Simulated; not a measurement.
# Br2Ba2H2, r2SCAN with spin-orbit coupling: a self-consistent calculation at fixed positions

Program: an electronic-structure code (development build), plane waves with its own PAW datasets. The cell matches entry 1534959 of the Crystallography Open Database, at 0.996 times its volume per atom.

## Input

Lengths are in Å, energies in eV and positions fractional. Keys for the starting density, mixing and convergence are left out.

```yaml
crystal:
  lattice:
    - [4.525367, 0.0, 0.0]
    - [0.0, 4.525367, 0.0]
    - [0.0, 0.0, 7.379183]
  atoms:
    - { symbol: Br, position: [0.25, 0.25, 0.6556] }
    - { symbol: Br, position: [0.75, 0.75, 0.3444] }
    - { symbol: Ba, position: [0.25, 0.25, 0.196] }
    - { symbol: Ba, position: [0.75, 0.75, 0.804] }
    - { symbol: H, position: [0.75, 0.25, 0.0] }
    - { symbol: H, position: [0.25, 0.75, 0.0] }
kpoints:
  mp_grid: { grid: [4, 4, 3], shift: [0.5, 0.5, 0.0] }
magnetization:
  noncollinear: true
  spin_orbit: true
scf:
  occupations: { method: fermi_dirac, width: 0.1322 }
hamiltonian:
  pseudopotentials: { kind: paw_fr }
  xc: r2scan
basis:
  ecutwfc: 500
```

## Result

- Free energy: -17522.8456 eV per cell, -2920.4743 eV per atom (its zero depends on the PAW datasets)
- Energy extrapolated to zero smearing: -17522.8456 eV per cell
- Valence electrons: 36
- k-points at the start of the run: 6
- Spin: spinor wavefunctions, with every site's spin moment under 0.01 μB

Electrons near each atom are the smooth valence density's integral over a sphere (radii in Å: Br 1.40, Ba 1.40, H 0.66). The spheres may overlap, only waves up to 11 Å⁻¹ are summed, and the values aren't ionic charges.

| Atom | Electrons |
|---|---|
| Br 1 | 6.14 |
| Br 2 | 6.14 |
| Ba 3 | 7.33 |
| Ba 4 | 7.33 |
| H 5 | 0.65 |
| H 6 | 0.65 |

Long-wave Fourier components of the smooth valence density, as its integral over the cell times exp(-iG·r), in electrons:

| h k l | d, Å | Re | Im |
|---|---|---|---|
| 0 0 1 | 7.379 | 0.59 | 0.00 |
| 0 1 1 | 3.858 | -2.40 | 0.00 |
| 0 1 -1 | 3.858 | 2.40 | 0.00 |
| 1 0 1 | 3.858 | -2.40 | 0.00 |
| 1 0 -1 | 3.858 | 2.40 | 0.00 |
| 0 0 2 | 3.690 | -8.36 | 0.00 |
| 1 1 0 | 3.200 | -12.4 | 0.00 |
| 1 -1 0 | 3.200 | 12.4 | 0.00 |
| 1 1 1 | 2.936 | 2.60 | 0.00 |
| 1 1 -1 | 2.936 | 2.60 | 0.00 |
| 1 -1 1 | 2.936 | -2.60 | 0.00 |
| 1 -1 -1 | 2.936 | -2.60 | 0.00 |
| 0 1 2 | 2.860 | -8.80 | 0.00 |
| 0 1 -2 | 2.860 | 8.80 | 0.00 |

This state isn't known to be the ground state.
